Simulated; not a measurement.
# VNi3, PBE: a self-consistent calculation at fixed positions

Program: an electronic-structure code (development build), plane waves with its own PAW datasets. The cell is a known structure type with other elements put in, then strained and with its atoms displaced. It was generated, and needn't be a real material.

## Input

Lengths are in Å, energies in eV and positions fractional. Keys for the starting density, mixing and convergence are left out.

```yaml
crystal:
  lattice:
    - [3.430101, 0.01366, -0.03203]
    - [0.01366, 3.490138, -0.000334]
    - [-0.03203, -0.000334, 3.587394]
  atoms:
    - { symbol: V, position: [0.928798, 0.98951, 0.030048] }
    - { symbol: Ni, position: [0.004518, 0.45064, 0.494904] }
    - { symbol: Ni, position: [0.531533, 0.016479, 0.473239] }
    - { symbol: Ni, position: [0.501983, 0.454426, 0.011002] }
kpoints:
  mp_grid: { grid: [5, 5, 5], shift: [0.5, 0.0, 0.5] }
magnetization:
  spin_polarized: false
scf:
  occupations: { method: fermi_dirac }
  lower_state_search: "off"
hamiltonian:
  pseudopotentials: { kind: paw }
  xc: pbe
basis:
  ecutwfc: 420
```

## Result

- Free energy: -20431.2145 eV per cell, -5107.8036 eV per atom (its zero depends on the PAW datasets)
- Energy extrapolated to zero smearing: -20431.1240 eV per cell
- Valence electrons: 67
- k-points at the start of the run: 63
- Spin: not polarised

Electrons near each atom are the smooth valence density's integral over a sphere (radii in Å: V 1.40, Ni 1.38). The spheres may overlap, only waves up to 11 Å⁻¹ are summed, and the values aren't ionic charges.

| Atom | Electrons |
|---|---|
| V 1 | 12.93 |
| Ni 2 | 18.26 |
| Ni 3 | 18.43 |
| Ni 4 | 18.33 |

Long-wave Fourier components of the smooth valence density, as the integral over the cell of the density times exp(-iG·r), in electrons:

| h k l | d, Å | Re | Im |
|---|---|---|---|
| 0 0 1 | 3.587 | -5.31 | -5.74 |
| 0 1 0 | 3.490 | -4.13 | -9.48 |
| 1 0 0 | 3.430 | -5.93 | 6.61 |
| 1 0 -1 | 2.502 | -7.33 | -0.08 |
| 0 1 -1 | 2.502 | -4.61 | 4.21 |
| 0 1 1 | 2.501 | -5.59 | -0.24 |
| 1 0 1 | 2.457 | -5.33 | 2.39 |
| 1 1 0 | 2.456 | -5.45 | 6.99 |
| 1 -1 0 | 2.437 | -5.40 | 4.25 |
| 1 1 -1 | 2.039 | 34.1 | 5.11 |
| 1 -1 -1 | 2.028 | 35.1 | -5.88 |
| 1 1 1 | 2.014 | 36.0 | 5.80 |
| 1 -1 1 | 2.003 | 35.7 | -5.06 |
| 0 0 2 | 1.794 | 32.3 | 0.61 |

This state isn't known to be the ground state. Spin polarisation was switched off, and a magnetic state may lie much lower.
